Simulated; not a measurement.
# PCuHf, r2SCAN: a self-consistent calculation at fixed positions

Program: an electronic-structure code (development build), plane waves with its own PAW datasets. The cell is strained, with displaced atoms. It was generated, and needn't be a real material.

## Input

Lengths are in Å, energies in eV and positions fractional. Keys for the starting density, mixing and convergence are left out.

```yaml
crystal:
  lattice:
    - [1.888009, 3.278817, 0.000455]
    - [-1.895041, 3.282877, -0.007758]
    - [0.013318, -0.006836, 6.142848]
  atoms:
    - { symbol: P, position: [0.309382, 0.339794, 0.212813] }
    - { symbol: Cu, position: [0.332613, 0.333744, 0.639337] }
    - { symbol: Hf, position: [0.003919, 0.024342, 0.011256] }
kpoints:
  mp_grid: { grid: [6, 6, 3], shift: [0.5, 0.0, 0.5] }
magnetization:
  spin_polarized: false
scf:
  occupations: { method: methfessel_paxton, width: 0.2161 }
  lower_state_search: "off"
hamiltonian:
  pseudopotentials: { kind: paw }
  xc: r2scan
basis:
  ecutwfc: 500
```

## Result

- Free energy: -23122.9758 eV per cell, -7707.6586 eV per atom (its zero depends on the PAW datasets)
- Energy extrapolated to zero smearing: -23122.9765 eV per cell
- Valence electrons: 50
- k-points at the start of the run: 54
- Spin: not polarised

Electrons near each atom are the smooth valence density's integral over a sphere (radii in Å: P 1.39, Cu 1.40, Hf 1.40). The spheres may overlap, only waves up to 11 Å⁻¹ are summed, and the values aren't ionic charges.

| Atom | Electrons |
|---|---|
| P 1 | 4.73 |
| Cu 2 | 18.13 |
| Hf 3 | 23.89 |

Long-wave Fourier components of the smooth valence density, as its integral over the cell times exp(-iG·r), in electrons:

| h k l | d, Å | Re | Im |
|---|---|---|---|
| 0 0 1 | 6.143 | 12.7 | 8.05 |
| 1 1 0 | 3.281 | 9.04 | 11.6 |
| 0 1 0 | 3.280 | 9.27 | -17.7 |
| 1 0 0 | 3.274 | 9.94 | -15.6 |
| 0 0 2 | 3.071 | 13.0 | -18.0 |
| 0 1 -1 | 2.900 | 13.1 | 10.8 |
| 1 1 -1 | 2.897 | 29.4 | -4.71 |
| 1 0 1 | 2.893 | 29.3 | 0.95 |
| 1 1 1 | 2.891 | 12.4 | -16.3 |
| 0 1 1 | 2.888 | 29.0 | -0.99 |
| 1 0 -1 | 2.886 | 13.2 | 13.2 |
| 0 1 -2 | 2.248 | 26.2 | -4.07 |
| 1 1 -2 | 2.245 | 4.46 | -9.19 |
| 1 0 2 | 2.243 | 4.01 | 6.33 |

This state isn't known to be the ground state.
